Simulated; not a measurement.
# B2Mo, r2SCAN: a self-consistent calculation at fixed positions

Program: an electronic-structure code (development build), plane waves with its own PAW datasets. The cell is strained, with displaced atoms. It was generated, and needn't be a real material.

## Input

Lengths are in Å, energies in eV and positions fractional. Keys for the starting density, mixing and convergence are left out.

```yaml
crystal:
  lattice:
    - [3.060516, 0.010951, -0.05487]
    - [-1.520774, 2.61848, 0.026127]
    - [-0.057936, -0.001594, 3.306034]
  atoms:
    - { symbol: B, position: [0.325608, 0.664228, 0.488927] }
    - { symbol: B, position: [0.64949, 0.376371, 0.484349] }
    - { symbol: Mo, position: [0.969759, 0.94736, 0.942202] }
kpoints:
  mp_grid: { grid: [7, 7, 5], shift: [0.0, 0.5, 0.5] }
magnetization:
  spin_polarized: false
scf:
  occupations: { method: fermi_dirac }
  lower_state_search: "off"
hamiltonian:
  pseudopotentials: { kind: paw }
  xc: r2scan
basis:
  ecutwfc: 500
```

## Result

- Free energy: -5281.0823 eV per cell, -1760.3608 eV per atom (its zero depends on the PAW datasets)
- Energy extrapolated to zero smearing: -5281.0591 eV per cell
- Valence electrons: 20
- k-points at the start of the run: 123
- Spin: not polarised

Electrons near each atom are the smooth valence density's integral over a sphere (radii in Å: B 1.15, Mo 1.40). The spheres may overlap, only waves up to 11 Å⁻¹ are summed, and the values aren't ionic charges.

| Atom | Electrons |
|---|---|
| B 1 | 3.53 |
| B 2 | 3.57 |
| Mo 3 | 13.08 |

Long-wave Fourier components of the smooth valence density, as the integral over the cell of the density times exp(-iG·r), in electrons:

| h k l | d, Å | Re | Im |
|---|---|---|---|
| 0 0 1 | 3.304 | 4.72 | 2.79 |
| 1 0 0 | 2.651 | 5.35 | 1.20 |
| 1 -1 0 | 2.635 | 5.84 | -1.13 |
| 0 1 0 | 2.624 | 4.82 | 2.39 |
| 1 0 -1 | 2.100 | 5.35 | -0.83 |
| 1 -1 -1 | 2.091 | 4.49 | -2.21 |
| 0 1 -1 | 2.056 | 5.32 | -0.33 |
| 0 1 1 | 2.054 | 4.23 | 2.87 |
| 1 0 1 | 2.037 | 4.40 | 2.44 |
| 1 -1 1 | 2.030 | 4.62 | 1.09 |
| 0 0 2 | 1.652 | 2.48 | 1.88 |
| 2 -1 0 | 1.530 | 2.38 | 0.14 |
| 1 1 0 | 1.523 | 2.14 | 1.09 |
| 1 -2 0 | 1.514 | 2.03 | -0.95 |

This state isn't known to be the ground state.
